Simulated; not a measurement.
# LiS2Ga, PBE: a self-consistent calculation at fixed positions

Program: an electronic-structure code (development build), plane waves with its own PAW datasets. The cell is a known structure type with other elements put in, then strained and with its atoms displaced. It was generated, and needn't be a real material.

## Input

Lengths are in Å, energies in eV and positions fractional. Keys for the starting density, mixing and convergence are left out.

```yaml
crystal:
  lattice:
    - [0.116733, 3.38501, 3.348405]
    - [3.464503, 0.105399, 3.359739]
    - [3.534613, 3.466454, 0.035289]
  atoms:
    - { symbol: Li, position: [0.469835, 0.496989, 0.516386] }
    - { symbol: S, position: [0.233781, 0.28349, 0.248468] }
    - { symbol: S, position: [0.794445, 0.739926, 0.727091] }
    - { symbol: Ga, position: [0.99472, 0.021092, 0.010714] }
kpoints:
  mp_grid: { grid: [5, 5, 5], shift: [0.0, 0.0, 0.5] }
magnetization:
  spin_polarized: false
scf:
  occupations: { method: fermi_dirac }
  lower_state_search: "off"
hamiltonian:
  pseudopotentials: { kind: paw }
  xc: pbe
basis:
  ecutwfc: 420
```

## Result

- Free energy: -5792.6293 eV per cell, -1448.1573 eV per atom (its zero depends on the PAW datasets)
- Energy extrapolated to zero smearing: -5792.5760 eV per cell
- Valence electrons: 28
- k-points at the start of the run: 63
- Spin: not polarised

Electrons near each atom are the smooth valence density's integral over a sphere (radii in Å: Li 1.40, S 1.32, Ga 1.40). The spheres may overlap, only waves up to 11 Å⁻¹ are summed, and the values aren't ionic charges.

| Atom | Electrons |
|---|---|
| Li 1 | 2.44 |
| S 2 | 5.08 |
| S 3 | 5.10 |
| Ga 4 | 11.53 |

Long-wave Fourier components of the smooth valence density, as the integral over the cell of the density times exp(-iG·r), in electrons:

| h k l | d, Å | Re | Im |
|---|---|---|---|
| 1 1 1 | 4.003 | 8.14 | -1.94 |
| 0 0 1 | 3.948 | 7.61 | -0.49 |
| 0 1 0 | 3.843 | 6.95 | -1.29 |
| 1 0 0 | 3.826 | 9.46 | -0.20 |
| 0 1 1 | 3.437 | 5.05 | -2.11 |
| 1 0 1 | 3.369 | 5.20 | -0.07 |
| 1 1 0 | 3.336 | 5.18 | 0.49 |
| 1 1 2 | 2.475 | 12.8 | -1.89 |
| 1 2 1 | 2.410 | 12.3 | -2.62 |
| 2 1 1 | 2.378 | 12.2 | -1.08 |
| 1 0 -1 | 2.378 | 12.2 | 0.79 |
| 0 1 -1 | 2.363 | 12.4 | -0.76 |
| 1 -1 0 | 2.343 | 11.9 | 1.52 |
| 1 2 2 | 2.104 | 4.73 | -2.58 |

This state isn't known to be the ground state.
